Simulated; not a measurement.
# La2Ni2Mg4, PBE: a self-consistent calculation at fixed positions

Program: an electronic-structure code (development build), plane waves with its own PAW datasets. The cell is strained, with displaced atoms. It was generated, and needn't be a real material.

## Input

Lengths are in Å, energies in eV and positions fractional. Keys for the starting density, mixing and convergence are left out.

```yaml
crystal:
  lattice:
    - [4.140718, -0.001185, 0.008125]
    - [2.071803, -5.057723, -0.016393]
    - [-0.016071, -0.033197, -8.171799]
  atoms:
    - { symbol: La, position: [0.437817, 0.125786, 0.752602] }
    - { symbol: La, position: [0.571084, 0.875012, 0.246354] }
    - { symbol: Ni, position: [0.722349, 0.55264, 0.745277] }
    - { symbol: Ni, position: [0.281972, 0.458872, 0.235009] }
    - { symbol: Mg, position: [0.137763, 0.698993, 0.945865] }
    - { symbol: Mg, position: [0.819869, 0.325826, 0.443892] }
    - { symbol: Mg, position: [0.851094, 0.292337, 0.062831] }
    - { symbol: Mg, position: [0.166905, 0.708213, 0.555741] }
kpoints:
  mp_grid: { grid: [5, 4, 3], shift: [0.0, 0.5, 0.5] }
magnetization:
  spin_polarized: false
scf:
  occupations: { method: fermi_dirac }
  lower_state_search: "off"
hamiltonian:
  pseudopotentials: { kind: paw }
  xc: pbe
basis:
  ecutwfc: 420
```

## Result

- Free energy: -31876.6861 eV per cell, -3984.5858 eV per atom (its zero depends on the PAW datasets)
- Energy extrapolated to zero smearing: -31876.6033 eV per cell
- Valence electrons: 98
- k-points at the start of the run: 30
- Spin: not polarised

Electrons near each atom are the smooth valence density's integral over a sphere (radii in Å: La 1.40, Ni 1.38, Mg 1.40). The spheres may overlap, only waves up to 11 Å⁻¹ are summed, and the values aren't ionic charges.

| Atom | Electrons |
|---|---|
| La 1 | 8.26 |
| La 2 | 8.28 |
| Ni 3 | 17.54 |
| Ni 4 | 17.58 |
| Mg 5 | 9.09 |
| Mg 6 | 9.06 |
| Mg 7 | 9.10 |
| Mg 8 | 9.06 |

Long-wave Fourier components of the smooth valence density, as its integral over the cell times exp(-iG·r), in electrons:

| h k l | d, Å | Re | Im |
|---|---|---|---|
| 0 0 1 | 8.172 | 1.38 | -0.43 |
| 0 1 0 | 5.057 | -31.8 | 1.64 |
| 0 1 1 | 4.316 | -10.5 | -0.28 |
| 0 1 -1 | 4.285 | 11.1 | -1.85 |
| 0 0 2 | 4.086 | -18.5 | -4.53 |
| 1 1 0 | 3.833 | 5.61 | 0.37 |
| 1 0 0 | 3.831 | 1.11 | 1.02 |
| 1 0 -1 | 3.478 | 17.4 | -2.20 |
| 1 1 -1 | 3.471 | -18.4 | 4.63 |
| 1 1 1 | 3.469 | 15.4 | 1.45 |
| 1 0 1 | 3.460 | -13.7 | -1.47 |
| 0 1 2 | 3.191 | 12.5 | 2.13 |
| 0 1 -2 | 3.166 | 14.1 | -2.40 |
| 1 0 -2 | 2.804 | 24.7 | -0.70 |

This state isn't known to be the ground state.
